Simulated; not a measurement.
# CsP3Zn4As, r2SCAN: a self-consistent calculation at fixed positions

Program: an electronic-structure code (development build), plane waves with its own PAW datasets. The cell is a crystal's, with a point defect. It was generated, and needn't be a real material.

## Input

Lengths are in Å, energies in eV and positions fractional. Keys for the starting density, mixing and convergence are left out.

```yaml
crystal:
  lattice:
    - [4.348582, 0.005083, -0.006461]
    - [0.005083, 4.35502, -0.007027]
    - [-0.016341, -0.017774, 11.029413]
  atoms:
    - { symbol: Cs, position: [0.994166, 0.000417, 0.497999] }
    - { symbol: P, position: [0.507169, 0.500331, 0.276548] }
    - { symbol: P, position: [0.499272, 0.502545, 0.722346] }
    - { symbol: P, position: [0.004924, 0.011965, 0.995001] }
    - { symbol: Zn, position: [0.993096, 0.498833, 0.153506] }
    - { symbol: Zn, position: [0.498854, 0.99478, 0.14875] }
    - { symbol: Zn, position: [0.99684, 0.483425, 0.846436] }
    - { symbol: Zn, position: [0.506252, 0.993993, 0.846744] }
    - { symbol: As, position: [0.4719, 0.578382, 0.020613] }
kpoints:
  mp_grid: { grid: [4, 4, 2], shift: [0.5, 0.0, 0.5] }
magnetization:
  spin_polarized: false
scf:
  occupations: { method: fermi_dirac }
  lower_state_search: "off"
hamiltonian:
  pseudopotentials: { kind: paw }
  xc: r2scan
total_charge: -1
basis:
  ecutwfc: 500
```

## Result

- Free energy: -26122.0694 eV per cell, -2902.4522 eV per atom (its zero depends on the PAW datasets)
- Energy extrapolated to zero smearing: -26121.9924 eV per cell
- Valence electrons: 88
- k-points at the start of the run: 16
- Spin: not polarised

Electrons near each atom are the smooth valence density's integral over a sphere (radii in Å: Cs 1.40, P 1.39, Zn 1.40, As 1.40). The spheres may overlap, only waves up to 11 Å⁻¹ are summed, and the values aren't ionic charges.

| Atom | Electrons |
|---|---|
| Cs 1 | 6.70 |
| P 2 | 4.43 |
| P 3 | 4.42 |
| P 4 | 4.42 |
| Zn 5 | 11.28 |
| Zn 6 | 11.40 |
| Zn 7 | 11.18 |
| Zn 8 | 11.23 |
| As 9 | 14.26 |

Long-wave Fourier components of the smooth valence density, as its integral over the cell times exp(-iG·r), in electrons:

| h k l | d, Å | Re | Im |
|---|---|---|---|
| 0 0 1 | 11.029 | 36.1 | -1.62 |
| 0 0 2 | 5.515 | 1.24 | -3.20 |
| 0 1 0 | 4.355 | -8.99 | 5.14 |
| 1 0 0 | 4.349 | -10.3 | -0.96 |
| 0 1 -1 | 4.055 | -12.2 | 3.57 |
| 1 0 -1 | 4.050 | -12.2 | -3.21 |
| 0 1 1 | 4.046 | -9.36 | 6.70 |
| 1 0 1 | 4.041 | -12.8 | -0.45 |
| 0 0 3 | 3.676 | -24.2 | -4.96 |
| 0 1 -2 | 3.423 | -0.51 | 2.26 |
| 1 0 -2 | 3.420 | 0.23 | -5.38 |
| 0 1 2 | 3.412 | 3.78 | 7.51 |
| 1 0 2 | 3.410 | -1.29 | 1.04 |
| 1 1 0 | 3.081 | -15.5 | -5.25 |

This state isn't known to be the ground state.
